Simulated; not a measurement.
# NC4H4F3, PBE: a self-consistent calculation at fixed positions

Program: an electronic-structure code (development build), plane waves with its own PAW datasets. The system is an isolated atom, molecule or cluster in a periodic box.

## Input

Lengths are in Å, energies in eV and positions fractional. Keys for the starting density, mixing and convergence are left out.

```yaml
crystal:
  lattice:
    - [15.924059, 0.0, 0.0]
    - [0.0, 13.988365, 0.0]
    - [0.0, 0.0, 14.496521]
  atoms:
    - { symbol: "N", position: [0.388584661, 0.521219738, 0.562418312] }
    - { symbol: C, position: [0.459048094, 0.479746561, 0.509934051] }
    - { symbol: C, position: [0.462574901, 0.519359465, 0.413373512] }
    - { symbol: C, position: [0.540188312, 0.499731138, 0.562306568] }
    - { symbol: C, position: [0.604805116, 0.519903382, 0.598731007] }
    - { symbol: H, position: [0.398485589, 0.596173369, 0.560303418] }
    - { symbol: H, position: [0.337054121, 0.50908632, 0.523135284] }
    - { symbol: F, position: [0.450569687, 0.383695279, 0.504269691] }
    - { symbol: H, position: [0.514175111, 0.493279376, 0.377878018] }
    - { symbol: F, position: [0.392675393, 0.499572894, 0.370245375] }
    - { symbol: F, position: [0.470028485, 0.616304721, 0.421343569] }
    - { symbol: H, position: [0.662945879, 0.534612983, 0.629754625] }
kpoints:
  mp_grid: { grid: [1, 1, 1], shift: [0.0, 0.0, 0.0] }
magnetization:
  spin_polarized: false
scf:
  occupations: { method: fermi_dirac }
  lower_state_search: "off"
hamiltonian:
  pseudopotentials: { kind: paw }
  xc: pbe
basis:
  ecutwfc: 420
```

## Result

- Free energy: -3872.3925 eV per cell, -322.6994 eV per atom (its zero depends on the PAW datasets)
- Energy extrapolated to zero smearing: -3872.3925 eV per cell
- Valence electrons: 46
- k-points at the start of the run: 1
- Spin: not polarised

Electrons near each atom are the smooth valence density's integral over a sphere (radii in Å: N 1.02, C 1.06, H 0.66, F 0.96). The spheres may overlap, only waves up to 11 Å⁻¹ are summed, and the values aren't ionic charges.

| Atom | Electrons |
|---|---|
| N 1 | 5.42 |
| C 2 | 5.09 |
| C 3 | 5.55 |
| C 4 | 4.58 |
| C 5 | 4.56 |
| H 6 | 0.88 |
| H 7 | 0.98 |
| F 8 | 6.85 |
| H 9 | 0.97 |
| F 10 | 6.90 |
| F 11 | 6.84 |
| H 12 | 0.88 |

Long-wave Fourier components of the smooth valence density, as its integral over the cell times exp(-iG·r), in electrons:

| h k l | d, Å | Re | Im |
|---|---|---|---|
| 1 0 0 | 15.924 | -39.9 | -10.0 |
| 0 0 1 | 14.496 | -39.5 | -3.69 |
| 0 1 0 | 13.988 | -41.2 | 1.79 |
| 1 0 1 | 10.720 | 29.8 | 12.5 |
| 1 0 -1 | 10.720 | 39.3 | 4.80 |
| 1 1 0 | 10.509 | 35.2 | 7.43 |
| 1 -1 0 | 10.509 | 35.7 | 10.4 |
| 0 1 1 | 10.066 | 36.8 | 2.04 |
| 0 1 -1 | 10.066 | 33.4 | -3.89 |
| 1 1 1 | 8.509 | -27.4 | -10.6 |
| 1 1 -1 | 8.509 | -32.7 | -3.30 |
| 1 -1 1 | 8.509 | -24.4 | -10.9 |
| 1 -1 -1 | 8.509 | -37.1 | -5.68 |
| 2 0 0 | 7.962 | 25.0 | 16.4 |

This state isn't known to be the ground state.
